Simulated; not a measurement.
# MnCo, PBE: a self-consistent calculation at fixed positions

Program: an electronic-structure code (development build), plane waves with its own PAW datasets. The cell is a known structure type with other elements put in, at an estimated volume, with no exact symmetry. It was generated, and needn't be a real material.

## Input

Lengths are in Å, energies in eV and positions fractional. Keys for the starting density, mixing and convergence are left out.

```yaml
crystal:
  lattice:
    - [3.76700002, 1.79426454, 1.88790593]
    - [1.9035869, 3.68999711, 1.94552008]
    - [1.84845005, 1.70961629, 3.73967491]
  atoms:
    - { symbol: Mn, position: [0.004779372, 0.933152952, 0.057959339], spin: 3.24, spin_axis: [0.0, 0.0, 1.0] }
    - { symbol: Co, position: [0.509451781, 0.488910784, 0.502146619], spin: 2.16, spin_axis: [0.81825, 0.0, 0.57487] }
kpoints:
  mp_grid: { grid: [8, 8, 8], shift: [0.5, 0.5, 0.0] }
magnetization:
  noncollinear: true
  spin_orbit: false
scf:
  occupations: { method: gaussian, width: 0.0263 }
hamiltonian:
  pseudopotentials: { kind: paw }
  xc: pbe
basis:
  ecutwfc: 420
```

## Result

The moments were held by a constraint that the input above leaves out: spin_locking {"lock_directions": true}.

- Free energy: -9024.3422 eV per cell, -4512.1711 eV per atom (its zero depends on the PAW datasets)
- Energy extrapolated to zero smearing: -9024.3416 eV per cell
- Valence electrons: 32
- k-points at the start of the run: 256
- Spin: spinor wavefunctions
- Total spin moment of the cell: about (1.3, 0.0, 3.9) μB

Electrons near each atom are the smooth valence density's integral over a sphere (radii in Å: Mn 1.40, Co 1.39). The spheres may overlap, only waves up to 11 Å⁻¹ are summed, and the values aren't ionic charges. The spin moments are the program's own, under a smooth weight round each atom that overlaps its neighbours', so an atom can show some of a neighbour's spin and they needn't add up to the total.

| Atom | Electrons | Spin moment (x, y, z), μB |
|---|---|---|
| Mn 1 | 14.52 | 0.00, 0.00, 2.77 |
| Co 2 | 16.57 | 1.30, 0.00, 0.95 |

Long-wave Fourier components of the smooth valence density, as its integral over the cell times exp(-iG·r), in electrons:

| h k l | d, Å | Re | Im |
|---|---|---|---|
| 1 1 1 | 4.287 | -2.16 | 0.37 |
| 0 1 0 | 2.279 | -2.84 | 2.71 |
| 1 0 0 | 2.274 | -2.12 | 0.38 |
| 0 0 1 | 2.264 | -2.68 | -2.85 |
| 1 1 0 | 2.202 | 17.9 | 3.22 |
| 1 0 1 | 2.159 | 17.5 | -3.82 |
| 0 1 1 | 2.158 | 18.1 | 1.02 |
| 2 2 2 | 2.144 | 18.0 | 0.35 |
| 1 2 1 | 1.892 | 15.4 | 3.64 |
| 2 1 1 | 1.887 | 16.0 | -0.59 |
| 1 1 2 | 1.848 | 15.3 | -2.43 |
| 2 2 1 | 1.751 | -2.49 | 2.54 |
| 1 2 2 | 1.703 | -1.93 | 0.08 |
| 2 1 2 | 1.702 | -2.31 | -1.61 |
